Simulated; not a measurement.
# C2S4, r2SCAN: a self-consistent calculation at fixed positions

Program: an electronic-structure code (development build), plane waves with its own PAW datasets. The cell is strained, with displaced atoms. It was generated, and needn't be a real material.

## Input

Lengths are in Å, energies in eV and positions fractional. Keys for the starting density, mixing and convergence are left out.

```yaml
crystal:
  lattice:
    - [3.062442, 2.742923, 0.017699]
    - [3.011126, -2.684151, -0.050662]
    - [0.046215, -0.109768, -8.733153]
  atoms:
    - { symbol: C, position: [0.007169, 0.997259, 0.501579] }
    - { symbol: C, position: [0.50371, 0.501908, 0.001142] }
    - { symbol: S, position: [0.203383, 0.803538, 0.872566] }
    - { symbol: S, position: [0.300182, 0.698156, 0.367255] }
    - { symbol: S, position: [0.810625, 0.20103, 0.129004] }
    - { symbol: S, position: [0.702704, 0.289919, 0.627741] }
kpoints:
  mp_grid: { grid: [5, 5, 2], shift: [0.0, 0.5, 0.5] }
magnetization:
  spin_polarized: false
scf:
  occupations: { method: methfessel_paxton, width: 0.0139 }
  lower_state_search: "off"
hamiltonian:
  pseudopotentials: { kind: paw }
  xc: r2scan
basis:
  ecutwfc: 500
```

## Result

- Free energy: -4115.4425 eV per cell, -685.9071 eV per atom (its zero depends on the PAW datasets)
- Energy extrapolated to zero smearing: -4115.4425 eV per cell
- Valence electrons: 32
- k-points at the start of the run: 25
- Spin: not polarised

Electrons near each atom are the smooth valence density's integral over a sphere (radii in Å: C 1.06, S 1.32). The spheres may overlap, only waves up to 11 Å⁻¹ are summed, and the values aren't ionic charges.

| Atom | Electrons |
|---|---|
| C 1 | 3.17 |
| C 2 | 3.22 |
| S 3 | 4.99 |
| S 4 | 4.94 |
| S 5 | 4.98 |
| S 6 | 4.96 |

Long-wave Fourier components of the smooth valence density, as its integral over the cell times exp(-iG·r), in electrons:

| h k l | d, Å | Re | Im |
|---|---|---|---|
| 0 0 1 | 8.731 | 0.10 | -0.15 |
| 0 0 2 | 4.365 | 5.07 | -0.10 |
| 1 0 0 | 4.085 | 0.21 | -0.13 |
| 0 1 0 | 4.007 | 0.23 | -0.02 |
| 1 0 -1 | 3.717 | -2.15 | 0.09 |
| 1 0 1 | 3.684 | -2.33 | -0.10 |
| 0 1 1 | 3.679 | -2.30 | 0.40 |
| 0 1 -1 | 3.607 | -2.45 | -0.18 |
| 1 1 0 | 3.036 | 14.0 | -0.28 |
| 1 0 -2 | 3.000 | -9.50 | 0.32 |
| 0 1 2 | 2.991 | -9.48 | -0.18 |
| 1 0 2 | 2.966 | 9.33 | -0.21 |
| 0 1 -2 | 2.915 | 9.08 | 0.08 |
| 0 0 3 | 2.910 | 0.12 | 0.23 |

This state isn't known to be the ground state.
